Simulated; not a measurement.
# H, a composed functional: a self-consistent calculation at fixed positions

Program: an electronic-structure code (development build), plane waves with its own PAW datasets. The cell is a known structure type with other elements put in, at an estimated volume. It was generated, and needn't be a real material.

## Input

Lengths are in Å, energies in eV and positions fractional. Keys for the starting density, mixing and convergence are left out.

```yaml
crystal:
  lattice:
    - [0.0, 1.520037, 1.520037]
    - [1.520037, 0.0, 1.520037]
    - [1.520037, 1.520037, 0.0]
  atoms:
    - { symbol: H, position: [0.0, 0.0, 0.0] }
kpoints:
  mp_grid: { grid: [10, 10, 10], shift: [0.0, 0.0, 0.0] }
magnetization:
  spin_polarized: false
scf:
  occupations: { method: fermi_dirac }
  lower_state_search: "off"
hamiltonian:
  pseudopotentials: { kind: paw }
  xc: { exchange: r2scan, correlation: pbesol }
basis:
  ecutwfc: 500
```

## Result

- Free energy: -14.1276 eV per cell, -14.1276 eV per atom (its zero depends on the PAW datasets)
- Energy extrapolated to zero smearing: -14.1236 eV per cell
- Valence electrons: 1
- k-points at the start of the run: 47
- Spin: not polarised

Electrons near each atom are the smooth valence density's integral over a sphere (radii in Å: H 0.66). The spheres may overlap, only waves up to 11 Å⁻¹ are summed, and the values aren't ionic charges.

| Atom | Electrons |
|---|---|
| H 1 | 0.40 |

Long-wave Fourier components of the smooth valence density, as its integral over the cell times exp(-iG·r), in electrons:

| h k l | d, Å | Re | Im |
|---|---|---|---|
| 0 0 1 | 1.755 | 0.22 | 0.00 |
| 0 1 0 | 1.755 | 0.22 | 0.00 |
| 1 0 0 | 1.755 | 0.22 | 0.00 |
| 1 1 1 | 1.755 | 0.22 | 0.00 |
| 0 1 1 | 1.520 | 0.15 | 0.00 |
| 1 0 1 | 1.520 | 0.15 | 0.00 |
| 1 1 0 | 1.520 | 0.15 | 0.00 |
| 0 1 -1 | 1.075 | 0.06 | 0.00 |
| 1 0 -1 | 1.075 | 0.06 | 0.00 |
| 1 1 2 | 1.075 | 0.06 | 0.00 |
| 1 2 1 | 1.075 | 0.06 | 0.00 |
| 1 -1 0 | 1.075 | 0.06 | 0.00 |
| 2 1 1 | 1.075 | 0.06 | 0.00 |
| 0 1 2 | 0.917 | 0.04 | 0.00 |

This state isn't known to be the ground state.
